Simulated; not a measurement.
# Cs2SbAgIr6, r2SCAN: a self-consistent calculation at fixed positions

Program: an electronic-structure code (development build), plane waves with its own PAW datasets. The cell is a known structure type with other elements put in, then strained and with its atoms displaced. It was generated, and needn't be a real material.

## Input

Lengths are in Å, energies in eV and positions fractional. Keys for the starting density, mixing and convergence are left out.

```yaml
crystal:
  lattice:
    - [0.087137, 4.955423, 5.081359]
    - [4.931653, 0.080107, 5.088389]
    - [4.935133, 4.965933, 0.076628]
  atoms:
    - { symbol: Cs, position: [0.245732, 0.229708, 0.265017] }
    - { symbol: Cs, position: [0.749388, 0.763265, 0.763222] }
    - { symbol: Sb, position: [0.004274, 0.005565, 0.986229] }
    - { symbol: Ag, position: [0.504052, 0.528291, 0.48004] }
    - { symbol: Ir, position: [0.751318, 0.249741, 0.268306] }
    - { symbol: Ir, position: [0.246216, 0.752477, 0.220468] }
    - { symbol: Ir, position: [0.253685, 0.764659, 0.730476] }
    - { symbol: Ir, position: [0.760315, 0.237845, 0.748064] }
    - { symbol: Ir, position: [0.284261, 0.248425, 0.713047] }
    - { symbol: Ir, position: [0.761421, 0.75832, 0.240673] }
kpoints:
  mp_grid: { grid: [3, 3, 3], shift: [0.5, 0.5, 0.0] }
magnetization:
  spin_polarized: false
scf:
  occupations: { method: fermi_dirac, width: 0.0189 }
  lower_state_search: "off"
hamiltonian:
  pseudopotentials: { kind: paw }
  xc: r2scan
basis:
  ecutwfc: 500
```

## Result

- Free energy: -97148.6237 eV per cell, -9714.8624 eV per atom (its zero depends on the PAW datasets)
- Energy extrapolated to zero smearing: -97148.6160 eV per cell
- Valence electrons: 154
- k-points at the start of the run: 14
- Spin: not polarised

Electrons near each atom are the smooth valence density's integral over a sphere (radii in Å: Cs 1.40, Sb 1.40, Ag 1.40, Ir 1.40). The spheres may overlap, only waves up to 11 Å⁻¹ are summed, and the values aren't ionic charges.

| Atom | Electrons |
|---|---|
| Cs 1 | 6.73 |
| Cs 2 | 6.73 |
| Sb 3 | 13.97 |
| Ag 4 | 18.79 |
| Ir 5 | 15.76 |
| Ir 6 | 15.85 |
| Ir 7 | 15.88 |
| Ir 8 | 15.82 |
| Ir 9 | 15.68 |
| Ir 10 | 15.80 |

Long-wave Fourier components of the smooth valence density, as its integral over the cell times exp(-iG·r), in electrons:

| h k l | d, Å | Re | Im |
|---|---|---|---|
| 1 1 1 | 5.811 | -3.55 | 2.07 |
| 0 0 1 | 5.694 | -7.54 | -1.13 |
| 0 1 0 | 5.686 | 1.09 | 2.53 |
| 1 0 0 | 5.675 | -4.96 | 0.37 |
| 1 1 0 | 5.046 | 44.3 | -1.26 |
| 1 0 1 | 4.920 | 44.0 | 0.73 |
| 0 1 1 | 4.889 | 43.3 | 8.60 |
| 2 1 1 | 3.547 | 9.29 | -1.67 |
| 1 2 1 | 3.541 | 8.26 | 2.65 |
| 1 1 2 | 3.500 | 9.50 | 0.14 |
| 0 1 -1 | 3.498 | 8.26 | -0.24 |
| 1 0 -1 | 3.482 | 9.69 | 1.71 |
| 1 -1 0 | 3.436 | 8.34 | -0.20 |
| 2 2 1 | 3.058 | -0.49 | 3.43 |

This state isn't known to be the ground state.
